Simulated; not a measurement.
# Fe2O4Ag2, PBE +U: a self-consistent calculation at fixed positions

Program: an electronic-structure code (development build), plane waves with its own PAW datasets. The cell matches entry 2105341 of the Crystallography Open Database, at 0.962 times its volume per atom.

## Input

Lengths are in Å, energies in eV and positions fractional. Keys for the starting density, mixing and convergence are left out.

```yaml
crystal:
  lattice:
    - [3.00007829, 0.0, 0.0]
    - [-1.50003914, 2.59814282, 0.0]
    - [0.0, 0.0, 12.23625218]
  atoms:
    - { symbol: Fe, position: [0.0, 0.0, 0.0], spin: 4.0 }
    - { symbol: Fe, position: [0.0, 0.0, 0.5], spin: -4.0 }
    - { symbol: O, position: [0.3333, 0.6667, 0.0833], spin: 0.0 }
    - { symbol: O, position: [0.6666, 0.3333, 0.5833], spin: 0.0 }
    - { symbol: O, position: [0.3333, 0.6667, 0.4167], spin: 0.0 }
    - { symbol: O, position: [0.6667, 0.3334, 0.9167], spin: 0.0 }
    - { symbol: Ag, position: [0.3333, 0.6667, 0.25], spin: 0.0 }
    - { symbol: Ag, position: [0.6666, 0.3333, 0.75], spin: 0.0 }
kpoints:
  mp_grid: { grid: [7, 7, 2], shift: [0.0, 0.0, 0.5] }
magnetization:
  spin_polarized: true
scf:
  occupations: { method: fermi_dirac, width: 0.0804 }
hamiltonian:
  pseudopotentials: { kind: paw }
  xc: pbe
  hubbard: { projectors: atomic, sites: [{ species: Fe, l: d, u_eff: 5.96 }] }
basis:
  ecutwfc: 420
```

## Result

- Free energy: -26402.8174 eV per cell, -3300.3522 eV per atom (its zero depends on the PAW datasets)
- Energy extrapolated to zero smearing: -26402.8174 eV per cell
- Valence electrons: 94
- k-points at the start of the run: 49
- Spin: collinear
- Total spin moment of the cell: about 0.0 μB

Electrons near each atom are the smooth valence density's integral over a sphere (radii in Å: Fe 1.40, O 0.95, Ag 1.40). The spheres may overlap, only waves up to 11 Å⁻¹ are summed, and the values aren't ionic charges. The spin moments are the program's own, from other spheres that don't overlap.

| Atom | Electrons | Spin moment, μB |
|---|---|---|
| Fe 1 | 15.90 | 3.91 |
| Fe 2 | 15.90 | -3.91 |
| O 3 | 5.75 | 0.28 |
| O 4 | 5.75 | -0.28 |
| O 5 | 5.75 | -0.28 |
| O 6 | 5.75 | 0.28 |
| Ag 7 | 18.22 | 0.00 |
| Ag 8 | 18.22 | 0.00 |

Long-wave Fourier components of the smooth valence density, as its integral over the cell times exp(-iG·r), in electrons:

| h k l | d, Å | Re | Im |
|---|---|---|---|
| 0 0 2 | 6.118 | 5.95 | 0.00 |
| 0 0 4 | 3.059 | 39.2 | 0.00 |
| 1 0 0 | 2.598 | 1.19 | 0.00 |
| 1 -1 0 | 2.598 | 1.18 | -0.01 |
| 0 1 0 | 2.598 | 1.19 | 0.00 |
| 1 0 1 | 2.542 | -25.8 | -0.01 |
| 1 0 -1 | 2.542 | 25.8 | 0.01 |
| 1 -1 1 | 2.542 | 25.8 | 0.01 |
| 1 -1 -1 | 2.542 | -25.8 | -0.01 |
| 0 1 1 | 2.542 | 25.8 | 0.00 |
| 0 1 -1 | 2.542 | -25.8 | 0.00 |
| 1 0 2 | 2.391 | 25.9 | 0.00 |
| 1 0 -2 | 2.391 | 25.9 | 0.00 |
| 1 -1 2 | 2.391 | 25.9 | 0.00 |

This state isn't known to be the ground state.
